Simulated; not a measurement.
# NaBiCs2Br6, r2SCAN: a self-consistent calculation at fixed positions

Program: an electronic-structure code (development build), plane waves with its own PAW datasets. The cell is a known structure type with other elements put in, then strained and with its atoms displaced. It was generated, and needn't be a real material.

## Input

Lengths are in Å, energies in eV and positions fractional. Keys for the starting density, mixing and convergence are left out.

```yaml
crystal:
  lattice:
    - [0.11924, 5.808086, 5.767925]
    - [5.798589, 0.13942, 5.747744]
    - [5.804113, 5.79343, 0.133896]
  atoms:
    - { symbol: Na, position: [0.034613, 0.991253, 0.996591] }
    - { symbol: Bi, position: [0.479688, 0.511485, 0.525484] }
    - { symbol: Cs, position: [0.264384, 0.266259, 0.220959] }
    - { symbol: Cs, position: [0.738769, 0.749051, 0.742289] }
    - { symbol: Br, position: [0.736719, 0.284228, 0.234046] }
    - { symbol: Br, position: [0.243933, 0.74659, 0.273689] }
    - { symbol: Br, position: [0.235148, 0.729704, 0.7725] }
    - { symbol: Br, position: [0.753066, 0.24651, 0.7565] }
    - { symbol: Br, position: [0.234457, 0.27012, 0.763457] }
    - { symbol: Br, position: [0.720329, 0.763934, 0.255266] }
kpoints:
  mp_grid: { grid: [3, 3, 3], shift: [0.5, 0.0, 0.5] }
magnetization:
  spin_polarized: false
scf:
  occupations: { method: fermi_dirac }
  lower_state_search: "off"
hamiltonian:
  pseudopotentials: { kind: paw }
  xc: r2scan
basis:
  ecutwfc: 500
```

## Result

- Free energy: -42044.0268 eV per cell, -4204.4027 eV per atom (its zero depends on the PAW datasets)
- Energy extrapolated to zero smearing: -42044.0268 eV per cell
- Valence electrons: 84
- k-points at the start of the run: 14
- Spin: not polarised

Electrons near each atom are the smooth valence density's integral over a sphere (radii in Å: Na 1.40, Bi 1.40, Cs 1.40, Br 1.40). The spheres may overlap, only waves up to 11 Å⁻¹ are summed, and the values aren't ionic charges.

| Atom | Electrons |
|---|---|
| Na 1 | 8.25 |
| Bi 2 | 12.60 |
| Cs 3 | 6.67 |
| Cs 4 | 6.67 |
| Br 5 | 6.09 |
| Br 6 | 6.12 |
| Br 7 | 6.15 |
| Br 8 | 6.09 |
| Br 9 | 6.13 |
| Br 10 | 6.10 |

Long-wave Fourier components of the smooth valence density, as its integral over the cell times exp(-iG·r), in electrons:

| h k l | d, Å | Re | Im |
|---|---|---|---|
| 1 1 1 | 6.757 | -5.64 | 0.20 |
| 1 0 0 | 6.573 | -5.76 | -3.27 |
| 0 0 1 | 6.549 | -2.26 | 2.19 |
| 0 1 0 | 6.542 | -7.40 | 1.39 |
| 0 1 1 | 5.740 | 18.0 | -4.96 |
| 1 0 1 | 5.729 | 18.2 | -0.62 |
| 1 1 0 | 5.689 | 18.3 | 0.53 |
| 1 1 2 | 4.099 | 17.5 | -1.24 |
| 2 1 1 | 4.091 | 17.5 | -1.49 |
| 1 2 1 | 4.080 | 18.1 | -1.37 |
| 1 -1 0 | 4.012 | 17.3 | 1.46 |
| 1 0 -1 | 4.002 | 17.2 | -1.86 |
| 0 1 -1 | 3.984 | 17.2 | -1.17 |
| 1 2 2 | 3.506 | -2.69 | 2.70 |

This state isn't known to be the ground state.
